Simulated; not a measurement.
# Sn2Li2Mg2Pd2P2Ge2Cd2, r2SCAN: a self-consistent calculation at fixed positions

Program: an electronic-structure code (development build), plane waves with its own PAW datasets. The cell is a stack of two films. It was generated, and needn't be a real material.

## Input

Lengths are in Å, energies in eV and positions fractional. Keys for the starting density, mixing and convergence are left out.

```yaml
crystal:
  lattice:
    - [4.553368, -0.055451, -0.082317]
    - [2.228662, 4.065855, -0.111983]
    - [-0.303376, -0.3014, 15.844701]
  atoms:
    - { symbol: Sn, position: [0.257265, 0.769613, 0.094009] }
    - { symbol: Sn, position: [0.538367, 0.09823, 0.330147] }
    - { symbol: Li, position: [0.874149, 0.420432, 0.032134] }
    - { symbol: Li, position: [0.290818, 0.759854, 0.267625] }
    - { symbol: Mg, position: [0.867842, 0.410098, 0.215179] }
    - { symbol: Mg, position: [0.261798, 0.722516, 0.479793] }
    - { symbol: Pd, position: [0.541722, 0.079246, 0.13235] }
    - { symbol: Pd, position: [0.906768, 0.395395, 0.400694] }
    - { symbol: P, position: [0.228189, 0.589631, 0.930977] }
    - { symbol: P, position: [0.288347, 0.549065, 0.685753] }
    - { symbol: Ge, position: [0.910611, 0.27079, 0.806676] }
    - { symbol: Ge, position: [0.63035, 0.868256, 0.553218] }
    - { symbol: Cd, position: [0.901369, 0.26259, 0.571582] }
    - { symbol: Cd, position: [0.57251, 0.929505, 0.810556] }
kpoints:
  mp_grid: { grid: [5, 5, 2], shift: [0.0, 0.0, 0.0] }
magnetization:
  spin_polarized: false
scf:
  occupations: { method: fermi_dirac, width: 0.0748 }
  lower_state_search: "off"
hamiltonian:
  pseudopotentials: { kind: paw }
  xc: r2scan
basis:
  ecutwfc: 500
```

## Result

- Free energy: -56970.6561 eV per cell, -4069.3326 eV per atom (its zero depends on the PAW datasets)
- Energy extrapolated to zero smearing: -56970.6010 eV per cell
- Valence electrons: 168
- k-points at the start of the run: 26
- Spin: not polarised

Electrons near each atom are the smooth valence density's integral over a sphere (radii in Å: Sn 1.40, Li 1.40, Mg 1.40, Pd 1.40, P 1.39, Ge 1.40, Cd 1.40). The spheres may overlap, only waves up to 11 Å⁻¹ are summed, and the values aren't ionic charges.

| Atom | Electrons |
|---|---|
| Sn 1 | 12.41 |
| Sn 2 | 12.24 |
| Li 3 | 2.62 |
| Li 4 | 2.85 |
| Mg 5 | 8.87 |
| Mg 6 | 9.03 |
| Pd 7 | 17.36 |
| Pd 8 | 17.25 |
| P 9 | 4.08 |
| P 10 | 3.95 |
| Ge 11 | 12.61 |
| Ge 12 | 12.94 |
| Cd 13 | 18.88 |
| Cd 14 | 18.69 |

Long-wave Fourier components of the smooth valence density, as its integral over the cell times exp(-iG·r), in electrons:

| h k l | d, Å | Re | Im |
|---|---|---|---|
| 0 0 1 | 15.829 | -18.9 | -6.62 |
| 0 0 2 | 7.914 | 0.57 | -5.01 |
| 0 0 3 | 5.276 | -41.4 | -13.9 |
| 0 1 0 | 4.090 | 15.0 | -15.8 |
| 1 0 0 | 4.019 | -6.30 | 25.7 |
| 0 1 -1 | 3.996 | 14.1 | 2.93 |
| 0 0 4 | 3.957 | -20.0 | -44.6 |
| 1 1 0 | 3.935 | -14.9 | -25.8 |
| 0 1 1 | 3.925 | 6.02 | 16.4 |
| 1 0 -1 | 3.910 | -8.43 | -20.3 |
| 1 0 1 | 3.881 | -24.6 | -9.69 |
| 1 1 -1 | 3.865 | -9.57 | 17.5 |
| 1 1 1 | 3.774 | 6.73 | 17.7 |
| 0 1 -2 | 3.690 | -14.3 | 21.3 |

This state isn't known to be the ground state.
